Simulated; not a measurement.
# In2Co3S2, r2SCAN: a self-consistent calculation at fixed positions

Program: an electronic-structure code (development build), plane waves with its own PAW datasets. The cell is strained, with displaced atoms. It was generated, and needn't be a real material.

## Input

Lengths are in Å, energies in eV and positions fractional. Keys for the starting density, mixing and convergence are left out.

```yaml
crystal:
  lattice:
    - [-0.045214, -3.06589, 4.378258]
    - [2.647152, -1.668442, -4.431921]
    - [2.899038, 1.663946, 4.371874]
  atoms:
    - { symbol: In, position: [0.001727, 0.008391, 0.995562] }
    - { symbol: Co, position: [0.985483, 0.509017, 0.518508] }
    - { symbol: Co, position: [0.480861, 0.975334, 0.490027] }
    - { symbol: Co, position: [0.013105, 0.994584, 0.503075] }
    - { symbol: S, position: [0.754508, 0.288967, 0.839143] }
    - { symbol: S, position: [0.2808, 0.749928, 0.19467] }
    - { symbol: In, position: [0.473803, 0.480869, 0.498376] }
kpoints:
  mp_grid: { grid: [4, 4, 4], shift: [0.0, 0.0, 0.5] }
magnetization:
  spin_polarized: true
scf:
  occupations: { method: fermi_dirac }
hamiltonian:
  pseudopotentials: { kind: paw }
  xc: r2scan
basis:
  ecutwfc: 500
```

## Result

- Free energy: -28431.4063 eV per cell, -4061.6295 eV per atom (its zero depends on the PAW datasets)
- Energy extrapolated to zero smearing: -28431.3568 eV per cell
- Valence electrons: 89
- k-points at the start of the run: 32
- Spin: collinear
- Total spin moment of the cell: about 3.1 μB

Electrons near each atom are the smooth valence density's integral over a sphere (radii in Å: In 1.40, Co 1.39, S 1.32). The spheres may overlap, only waves up to 11 Å⁻¹ are summed, and the values aren't ionic charges. The spin moments are the program's own, from other spheres that don't overlap.

| Atom | Electrons | Spin moment, μB |
|---|---|---|
| In 1 | 11.43 | -0.03 |
| Co 2 | 17.03 | 1.19 |
| Co 3 | 17.24 | 1.10 |
| Co 4 | 17.27 | 1.07 |
| S 5 | 5.55 | -0.01 |
| S 6 | 6.02 | -0.02 |
| In 7 | 11.53 | -0.04 |

Long-wave Fourier components of the smooth valence density, as its integral over the cell times exp(-iG·r), in electrons:

| h k l | d, Å | Re | Im |
|---|---|---|---|
| 0 0 1 | 4.583 | -40.6 | 0.87 |
| 0 1 0 | 4.449 | 13.5 | 2.04 |
| 1 0 0 | 4.417 | 14.1 | -3.26 |
| 1 -1 1 | 4.394 | 12.7 | 3.19 |
| 0 1 -1 | 3.891 | -2.80 | -0.84 |
| 1 -1 0 | 3.880 | -2.95 | -2.55 |
| 1 0 1 | 3.816 | -2.79 | 7.52 |
| 1 0 -1 | 2.784 | 6.04 | -0.18 |
| 0 1 1 | 2.772 | 5.64 | -5.03 |
| 1 -1 2 | 2.748 | 5.10 | -1.55 |
| 1 -2 1 | 2.712 | 6.05 | -0.02 |
| 1 1 0 | 2.701 | 6.03 | -3.81 |
| 2 -1 1 | 2.672 | 5.81 | 3.27 |
| 1 -1 -1 | 2.382 | 8.56 | 2.49 |

This state isn't known to be the ground state.
